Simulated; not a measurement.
# Pr2Co4Sn4, PBE +U: a self-consistent calculation at fixed positions

Program: an electronic-structure code (development build), plane waves with its own PAW datasets. The cell is a known structure type with other elements put in, at an estimated volume. It was generated, and needn't be a real material.

## Input

Lengths are in Å, energies in eV and positions fractional. Keys for the starting density, mixing and convergence are left out.

```yaml
crystal:
  lattice:
    - [4.28928496, 4.28928496, 0.0]
    - [-4.28928496, 4.28928496, 0.0]
    - [2.14464248, 2.14464248, -5.62728539]
  atoms:
    - { symbol: Pr, position: [0.0, 0.0, 0.0], spin: 2.0 }
    - { symbol: Pr, position: [0.5, 0.5, 0.0], spin: -2.0 }
    - { symbol: Co, position: [0.0, 0.75, 0.5], spin: 3.0 }
    - { symbol: Co, position: [0.5, 0.25, 0.5], spin: -3.0 }
    - { symbol: Co, position: [0.0, 0.25, 0.5], spin: 3.0 }
    - { symbol: Co, position: [0.5, 0.75, 0.5], spin: -3.0 }
    - { symbol: Sn, position: [0.3799, 0.0, 0.2402] }
    - { symbol: Sn, position: [0.8799, 0.5, 0.2402] }
    - { symbol: Sn, position: [0.1201, 0.5, 0.7598] }
    - { symbol: Sn, position: [0.6201, 0.0, 0.7598] }
kpoints:
  mp_grid: { grid: [4, 3, 3], shift: [0.5, 0.5, 0.5] }
magnetization:
  spin_polarized: true
scf:
  occupations: { method: fermi_dirac }
hamiltonian:
  pseudopotentials: { kind: paw }
  xc: pbe
  hubbard:
    projectors: all-electron-ortho-atomic
    sites: [{ species: Pr, l: f, u_eff: 3.27 }]
basis:
  ecutwfc: 420
```

## Result

- Free energy: -58471.6036 eV per cell, -5847.1604 eV per atom (its zero depends on the PAW datasets)
- Energy extrapolated to zero smearing: -58471.4229 eV per cell
- Valence electrons: 150
- k-points at the start of the run: 12
- Spin: collinear
- Total spin moment of the cell: about 0.0 μB

Electrons near each atom are the smooth valence density's integral over a sphere (radii in Å: Pr 1.40, Co 1.39, Sn 1.40). The spheres may overlap, only waves up to 11 Å⁻¹ are summed, and the values aren't ionic charges. The spin moments are the program's own, from other spheres that don't overlap.

| Atom | Electrons | Spin moment, μB |
|---|---|---|
| Pr 1 | 10.34 | 2.05 |
| Pr 2 | 10.34 | -2.05 |
| Co 3 | 16.51 | 0.92 |
| Co 4 | 16.51 | -0.92 |
| Co 5 | 16.51 | 0.92 |
| Co 6 | 16.51 | -0.92 |
| Sn 7 | 12.54 | 0.00 |
| Sn 8 | 12.54 | 0.00 |
| Sn 9 | 12.54 | 0.00 |
| Sn 10 | 12.54 | 0.00 |

Long-wave Fourier components of the smooth valence density, as its integral over the cell times exp(-iG·r), in electrons:

| h k l | d, Å | Re | Im |
|---|---|---|---|
| 0 0 1 | 5.627 | -39.4 | 0.00 |
| 1 1 0 | 4.008 | -13.8 | 0.00 |
| 1 1 1 | 4.008 | -13.8 | 0.00 |
| 1 -1 0 | 4.008 | -13.8 | 0.00 |
| 1 -1 1 | 4.008 | -13.8 | 0.00 |
| 0 2 0 | 3.033 | -6.54 | 0.00 |
| 2 0 1 | 3.033 | -6.60 | 0.00 |
| 1 1 2 | 2.824 | 29.8 | 0.00 |
| 1 1 -1 | 2.824 | 29.8 | 0.00 |
| 1 -1 2 | 2.824 | 29.8 | 0.00 |
| 1 -1 -1 | 2.824 | 29.8 | 0.00 |
| 0 0 2 | 2.814 | 27.9 | 0.00 |
| 0 2 1 | 2.670 | 58.2 | 0.00 |
| 0 2 -1 | 2.670 | 58.2 | 0.00 |

This state isn't known to be the ground state. An open f shell has many self-consistent states, and a run often ends in a higher one.
